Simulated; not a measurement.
# Cs2Ho2Zn2Te6, a composed functional: a self-consistent calculation at fixed positions

Program: an electronic-structure code (development build), plane waves with its own PAW datasets. The cell is strained, with displaced atoms. It was generated, and needn't be a real material.

## Input

Lengths are in Å, energies in eV and positions fractional. Keys for the starting density, mixing and convergence are left out.

```yaml
crystal:
  lattice:
    - [4.226851, -0.004471, 0.000947]
    - [2.121967, -8.081261, -0.007889]
    - [-0.002507, -0.011585, -11.178108]
  atoms:
    - { symbol: Cs, position: [0.763787, 0.509493, 0.756377] }
    - { symbol: Cs, position: [0.289685, 0.484371, 0.255984] }
    - { symbol: Ho, position: [0.951167, 0.005714, 0.996856] }
    - { symbol: Ho, position: [0.048486, 0.981065, 0.488964] }
    - { symbol: Zn, position: [0.466814, 0.073948, 0.729582] }
    - { symbol: Zn, position: [0.542327, 0.92918, 0.25421] }
    - { symbol: Te, position: [0.338123, 0.253673, 0.95428] }
    - { symbol: Te, position: [0.610512, 0.781112, 0.415032] }
    - { symbol: Te, position: [0.624283, 0.741504, 0.045889] }
    - { symbol: Te, position: [0.387099, 0.240304, 0.556864] }
    - { symbol: Te, position: [0.055058, 0.891173, 0.716624] }
    - { symbol: Te, position: [0.948731, 0.144169, 0.241607] }
kpoints:
  mp_grid: { grid: [5, 3, 2], shift: [0.5, 0.5, 0.5] }
magnetization:
  spin_polarized: false
scf:
  occupations: { method: fermi_dirac }
  lower_state_search: "off"
hamiltonian:
  pseudopotentials: { kind: paw }
  xc: { exchange: { pbe: 0.67, b88: 0.33 }, correlation: pbesol }
basis:
  ecutwfc: 420
```

## Result

- Free energy: -82705.0111 eV per cell, -6892.0843 eV per atom (its zero depends on the PAW datasets)
- Energy extrapolated to zero smearing: -82704.3157 eV per cell
- Valence electrons: 180
- k-points at the start of the run: 15
- Spin: not polarised

Electrons near each atom are the smooth valence density's integral over a sphere (radii in Å: Cs 1.40, Ho 1.40, Zn 1.40, Te 1.40). The spheres may overlap, only waves up to 11 Å⁻¹ are summed, and the values aren't ionic charges.

| Atom | Electrons |
|---|---|
| Cs 1 | 6.70 |
| Cs 2 | 6.72 |
| Ho 3 | 18.97 |
| Ho 4 | 19.21 |
| Zn 5 | 11.50 |
| Zn 6 | 11.65 |
| Te 7 | 14.20 |
| Te 8 | 14.57 |
| Te 9 | 14.19 |
| Te 10 | 14.31 |
| Te 11 | 14.38 |
| Te 12 | 14.26 |

Long-wave Fourier components of the smooth valence density, as the integral over the cell of the density times exp(-iG·r), in electrons:

| h k l | d, Å | Re | Im |
|---|---|---|---|
| 0 0 1 | 11.178 | -2.24 | -3.87 |
| 0 1 0 | 8.079 | 67.1 | -1.47 |
| 0 1 1 | 6.554 | 1.44 | -3.57 |
| 0 1 -1 | 6.541 | -16.3 | -3.40 |
| 0 0 2 | 5.589 | 16.3 | -1.92 |
| 0 1 2 | 4.601 | 6.13 | -1.93 |
| 0 1 -2 | 4.592 | 15.7 | 3.22 |
| 1 1 0 | 4.091 | -1.64 | -1.87 |
| 1 0 0 | 4.087 | 0.83 | -1.45 |
| 0 2 0 | 4.040 | 6.37 | 5.20 |
| 1 1 1 | 3.842 | -18.2 | 2.02 |
| 1 1 -1 | 3.842 | 14.1 | 1.37 |
| 1 0 -1 | 3.840 | -12.0 | 7.62 |
| 1 0 1 | 3.837 | 15.9 | 12.4 |

This state isn't known to be the ground state. Spin polarisation was switched off, and a magnetic state may lie much lower.
